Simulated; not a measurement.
# F4Sr4Se4Cu4, PBE +U: a self-consistent calculation at fixed positions

Program: an electronic-structure code (development build), plane waves with its own PAW datasets. The cell matches entry 1528748 of the Crystallography Open Database, at 1.028 times its volume per atom.

## Input

Lengths are in Å, energies in eV and positions fractional. Keys for the starting density, mixing and convergence are left out.

```yaml
crystal:
  lattice:
    - [8.20091459, 0.0, 0.0]
    - [0.0, 4.10045729, 0.0]
    - [0.0, 0.0, 8.92351548]
  atoms:
    - { symbol: F, position: [0.125, 0.75, 0.5] }
    - { symbol: F, position: [0.625, 0.75, 0.5] }
    - { symbol: F, position: [0.375, 0.25, 0.5] }
    - { symbol: F, position: [0.875, 0.25, 0.5] }
    - { symbol: Sr, position: [0.125, 0.25, 0.1601] }
    - { symbol: Sr, position: [0.625, 0.25, 0.1601] }
    - { symbol: Sr, position: [0.375, 0.75, 0.8399] }
    - { symbol: Sr, position: [0.875, 0.75, 0.8399] }
    - { symbol: Se, position: [0.125, 0.25, 0.6708] }
    - { symbol: Se, position: [0.625, 0.25, 0.6708] }
    - { symbol: Se, position: [0.375, 0.75, 0.3292] }
    - { symbol: Se, position: [0.875, 0.75, 0.3292] }
    - { symbol: Cu, position: [0.125, 0.75, 0.0], spin: 1.0 }
    - { symbol: Cu, position: [0.625, 0.75, 0.0], spin: 1.0 }
    - { symbol: Cu, position: [0.375, 0.25, 0.0], spin: 1.0 }
    - { symbol: Cu, position: [0.875, 0.25, 0.0], spin: 1.0 }
kpoints:
  mp_grid: { grid: [3, 5, 2], shift: [0.0, 0.5, 0.5] }
magnetization:
  spin_polarized: true
scf:
  occupations: { method: fermi_dirac, width: 0.0779 }
hamiltonian:
  pseudopotentials: { kind: paw }
  xc: pbe
  hubbard:
    projectors: all-electron-ortho-atomic
    sites: [{ species: Cu, l: d, u_eff: 1.55 }]
basis:
  ecutwfc: 420
```

## Result

- Free energy: -65772.8762 eV per cell, -4110.8048 eV per atom (its zero depends on the PAW datasets)
- Energy extrapolated to zero smearing: -65772.7033 eV per cell
- Valence electrons: 208
- k-points at the start of the run: 6
- Spin: collinear

Electrons near each atom are the smooth valence density's integral over a sphere (radii in Å: F 0.96, Sr 1.40, Se 1.40, Cu 1.40). The spheres may overlap, only waves up to 11 Å⁻¹ are summed, and the values aren't ionic charges. The spin moments are the program's own, from other spheres that don't overlap.

| Atom | Electrons | Spin moment, μB |
|---|---|---|
| F 1 | 6.56 | 0.20 |
| F 2 | 6.56 | 0.20 |
| F 3 | 6.56 | 0.20 |
| F 4 | 6.56 | 0.20 |
| Sr 5 | 8.40 | 0.02 |
| Sr 6 | 8.40 | 0.02 |
| Sr 7 | 8.40 | 0.02 |
| Sr 8 | 8.40 | 0.02 |
| Se 9 | 14.63 | 0.36 |
| Se 10 | 14.63 | 0.36 |
| Se 11 | 14.63 | 0.36 |
| Se 12 | 14.63 | 0.36 |
| Cu 13 | 18.71 | 0.03 |
| Cu 14 | 18.71 | 0.03 |
| Cu 15 | 18.71 | 0.03 |
| Cu 16 | 18.71 | 0.03 |

Long-wave Fourier components of the smooth valence density, as its integral over the cell times exp(-iG·r), in electrons:

| h k l | d, Å | Re | Im |
|---|---|---|---|
| 0 0 1 | 8.924 | 36.1 | 0.00 |
| 0 0 2 | 4.462 | 51.9 | 0.00 |
| 2 0 1 | 3.726 | 23.5 | 0.00 |
| 2 0 -1 | 3.726 | -23.5 | 0.00 |
| 0 1 1 | 3.726 | 23.5 | 0.00 |
| 0 1 -1 | 3.726 | -23.5 | 0.00 |
| 2 0 2 | 3.019 | -53.1 | 0.00 |
| 2 0 -2 | 3.019 | 53.1 | 0.00 |
| 0 1 2 | 3.019 | -53.1 | 0.00 |
| 0 1 -2 | 3.019 | 53.1 | 0.00 |
| 0 0 3 | 2.974 | 60.9 | 0.00 |
| 2 1 0 | 2.900 | 19.1 | 0.00 |
| 2 -1 0 | 2.900 | -19.1 | 0.00 |
| 2 1 1 | 2.757 | 45.5 | 0.00 |

This state isn't known to be the ground state.
